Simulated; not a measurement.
# Lu2I2O2, PBE: a self-consistent calculation at fixed positions

Program: an electronic-structure code (development build), plane waves with its own PAW datasets. The cell matches entry 2216822 of the Crystallography Open Database, at 0.998 times its volume per atom.

## Input

Lengths are in Å, energies in eV and positions fractional. Keys for the starting density, mixing and convergence are left out.

```yaml
crystal:
  lattice:
    - [3.855884, 0.0, 0.0]
    - [0.0, 3.855884, 0.0]
    - [0.0, 0.0, 9.182771]
  atoms:
    - { symbol: Lu, position: [0.75, 0.75, 0.38386] }
    - { symbol: Lu, position: [0.25, 0.25, 0.61614] }
    - { symbol: I, position: [0.25, 0.25, 0.17918] }
    - { symbol: I, position: [0.75, 0.75, 0.82082] }
    - { symbol: O, position: [0.75, 0.25, 0.5] }
    - { symbol: O, position: [0.25, 0.75, 0.5] }
kpoints:
  mp_grid: { grid: [5, 5, 2], shift: [0.5, 0.5, 0.5] }
magnetization:
  spin_polarized: false
scf:
  occupations: { method: fermi_dirac, width: 0.0341 }
  lower_state_search: "off"
hamiltonian:
  pseudopotentials: { kind: paw }
  xc: pbe
basis:
  ecutwfc: 420
```

## Result

- Free energy: -45636.2554 eV per cell, -7606.0426 eV per atom (its zero depends on the PAW datasets)
- Energy extrapolated to zero smearing: -45636.2554 eV per cell
- Valence electrons: 96
- k-points at the start of the run: 6
- Spin: not polarised

Electrons near each atom are the smooth valence density's integral over a sphere (radii in Å: Lu 1.40, I 1.40, O 0.95). The spheres may overlap, only waves up to 11 Å⁻¹ are summed, and the values aren't ionic charges.

| Atom | Electrons |
|---|---|
| Lu 1 | 23.03 |
| Lu 2 | 23.03 |
| I 3 | 15.13 |
| I 4 | 15.13 |
| O 5 | 5.78 |
| O 6 | 5.78 |

Long-wave Fourier components of the smooth valence density, as its integral over the cell times exp(-iG·r), in electrons:

| h k l | d, Å | Re | Im |
|---|---|---|---|
| 0 0 1 | 9.183 | -33.3 | 0.00 |
| 0 0 2 | 4.591 | -1.30 | 0.00 |
| 0 1 1 | 3.555 | 4.02 | 0.00 |
| 0 1 -1 | 3.555 | -4.02 | 0.00 |
| 1 0 1 | 3.555 | 4.02 | 0.00 |
| 1 0 -1 | 3.555 | -4.02 | 0.00 |
| 0 0 3 | 3.061 | -9.01 | 0.00 |
| 0 1 2 | 2.953 | -49.4 | 0.00 |
| 0 1 -2 | 2.953 | 49.4 | 0.00 |
| 1 0 2 | 2.953 | -49.4 | 0.00 |
| 1 0 -2 | 2.953 | 49.4 | 0.00 |
| 1 1 0 | 2.727 | -42.3 | 0.00 |
| 1 -1 0 | 2.727 | 42.3 | 0.00 |
| 1 1 1 | 2.614 | 7.62 | 0.00 |

This state isn't known to be the ground state.
